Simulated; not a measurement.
# In3Au3La3, PBE: a self-consistent calculation at fixed positions

Program: an electronic-structure code (development build), plane waves with its own PAW datasets. The cell is a known structure type with other elements put in, at an estimated volume. It was generated, and needn't be a real material.

## Input

Lengths are in Å, energies in eV and positions fractional. Keys for the starting density, mixing and convergence are left out.

```yaml
crystal:
  lattice:
    - [7.959881, 0.0, 0.0]
    - [-3.979941, 6.89346, 0.0]
    - [0.0, 0.0, 3.990313]
  atoms:
    - { symbol: In, position: [0.245, 0.0, 0.0] }
    - { symbol: In, position: [0.755, 0.755, 0.0] }
    - { symbol: In, position: [0.0, 0.245, 0.0] }
    - { symbol: Au, position: [0.0, 0.0, 0.5] }
    - { symbol: La, position: [0.585, 0.0, 0.5] }
    - { symbol: La, position: [0.415, 0.415, 0.5] }
    - { symbol: La, position: [0.0, 0.585, 0.5] }
    - { symbol: Au, position: [0.3333, 0.6667, 0.0] }
    - { symbol: Au, position: [0.6667, 0.3333, 0.0] }
kpoints:
  mp_grid: { grid: [3, 3, 5], shift: [0.0, 0.0, 0.5] }
magnetization:
  spin_polarized: false
scf:
  occupations: { method: fermi_dirac, width: 0.0427 }
  lower_state_search: "off"
hamiltonian:
  pseudopotentials: { kind: paw }
  xc: pbe
basis:
  ecutwfc: 420
```

## Result

- Free energy: -74998.2333 eV per cell, -8333.1370 eV per atom (its zero depends on the PAW datasets)
- Energy extrapolated to zero smearing: -74998.2105 eV per cell
- Valence electrons: 129
- k-points at the start of the run: 12
- Spin: not polarised

Electrons near each atom are the smooth valence density's integral over a sphere (radii in Å: In 1.40, Au 1.40, La 1.40). The spheres may overlap, only waves up to 11 Å⁻¹ are summed, and the values aren't ionic charges.

| Atom | Electrons |
|---|---|
| In 1 | 11.55 |
| In 2 | 11.55 |
| In 3 | 11.55 |
| Au 4 | 17.99 |
| La 5 | 8.23 |
| La 6 | 8.23 |
| La 7 | 8.23 |
| Au 8 | 17.93 |
| Au 9 | 17.93 |

Long-wave Fourier components of the smooth valence density, as its integral over the cell times exp(-iG·r), in electrons:

| h k l | d, Å | Re | Im |
|---|---|---|---|
| 1 -1 0 | 6.894 | 5.87 | 0.00 |
| 0 1 0 | 6.894 | 5.88 | 0.00 |
| 1 0 0 | 6.894 | 5.88 | 0.00 |
| 0 0 1 | 3.990 | 24.5 | 0.00 |
| 1 -2 0 | 3.980 | 26.9 | -6.86 |
| 2 -1 0 | 3.980 | 26.9 | 6.86 |
| 1 1 0 | 3.980 | 26.9 | -6.86 |
| 1 -1 1 | 3.454 | -13.7 | 0.00 |
| 1 -1 -1 | 3.454 | -13.7 | 0.00 |
| 0 1 1 | 3.454 | -13.7 | 0.00 |
| 0 1 -1 | 3.454 | -13.7 | 0.00 |
| 1 0 1 | 3.454 | -13.7 | 0.00 |
| 1 0 -1 | 3.454 | -13.7 | 0.00 |
| 2 -2 0 | 3.447 | 1.21 | 0.00 |

This state isn't known to be the ground state.
